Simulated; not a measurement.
# TaGe, a composed functional: a self-consistent calculation at fixed positions

Program: an electronic-structure code (development build), plane waves with its own PAW datasets. The cell is a known structure type with other elements put in, then strained and with its atoms displaced. It was generated, and needn't be a real material.

## Input

Lengths are in Å, energies in eV and positions fractional. Keys for the starting density, mixing and convergence are left out.

```yaml
crystal:
  lattice:
    - [-0.005976, 2.50119, 2.455375]
    - [2.564146, -0.095688, 2.545087]
    - [2.444309, 2.471065, 0.024149]
  atoms:
    - { symbol: Ta, position: [0.983496, 0.964969, 0.054181] }
    - { symbol: Ge, position: [0.558377, 0.49407, 0.512902] }
kpoints:
  mp_grid: { grid: [4, 4, 4], shift: [0, 0, 0] }
magnetization:
  spin_polarized: false
scf:
  occupations: { method: gaussian, width: 0.2849 }
hamiltonian:
  pseudopotentials: { kind: paw }
  xc: { preset: r2scan0, exx: 0.346 }
basis:
  ecutwfc: 500
```

## Result

The hybrid ran on the mesh above. Its free energy and density were then corrected to a 6×6×6 mesh, by adding the change that an r2SCAN run showed between the two meshes.

- Free energy: -14238.8004 eV per cell, -7119.4002 eV per atom (its zero depends on the PAW datasets)
- Valence electrons: 27
- k-points at the start of the run: 36
- Spin: not polarised

Electrons near each atom are the smooth valence density's integral over a sphere (radii in Å: Ta 1.40, Ge 1.40). The spheres may overlap, only waves up to 11 Å⁻¹ are summed, and the values aren't ionic charges.

| Atom | Electrons |
|---|---|
| Ta 1 | 11.50 |
| Ge 2 | 13.93 |

Long-wave Fourier components of the smooth valence density, as its integral over the cell times exp(-iG·r), in electrons:

| h k l | d, Å | Re | Im |
|---|---|---|---|
| 0 1 0 | 3.015 | -3.39 | 1.08 |
| 1 0 0 | 2.874 | -2.70 | 4.11 |
| 1 1 1 | 2.868 | -2.52 | 3.73 |
| 0 0 1 | 2.829 | -3.66 | -1.30 |
| 1 0 1 | 2.531 | 12.9 | -5.00 |
| 0 1 1 | 2.503 | 13.7 | -0.98 |
| 1 1 0 | 2.486 | 12.9 | -1.20 |
| 1 -1 0 | 1.825 | 8.97 | -2.99 |
| 1 2 1 | 1.804 | 8.79 | -1.93 |
| 0 1 -1 | 1.796 | 8.84 | 2.16 |
| 2 1 1 | 1.752 | 7.14 | -4.39 |
| 1 1 2 | 1.738 | 8.03 | -3.93 |
| 1 0 -1 | 1.726 | 8.36 | -0.80 |
| 1 -1 1 | 1.561 | -3.51 | 1.86 |

This state isn't known to be the ground state.
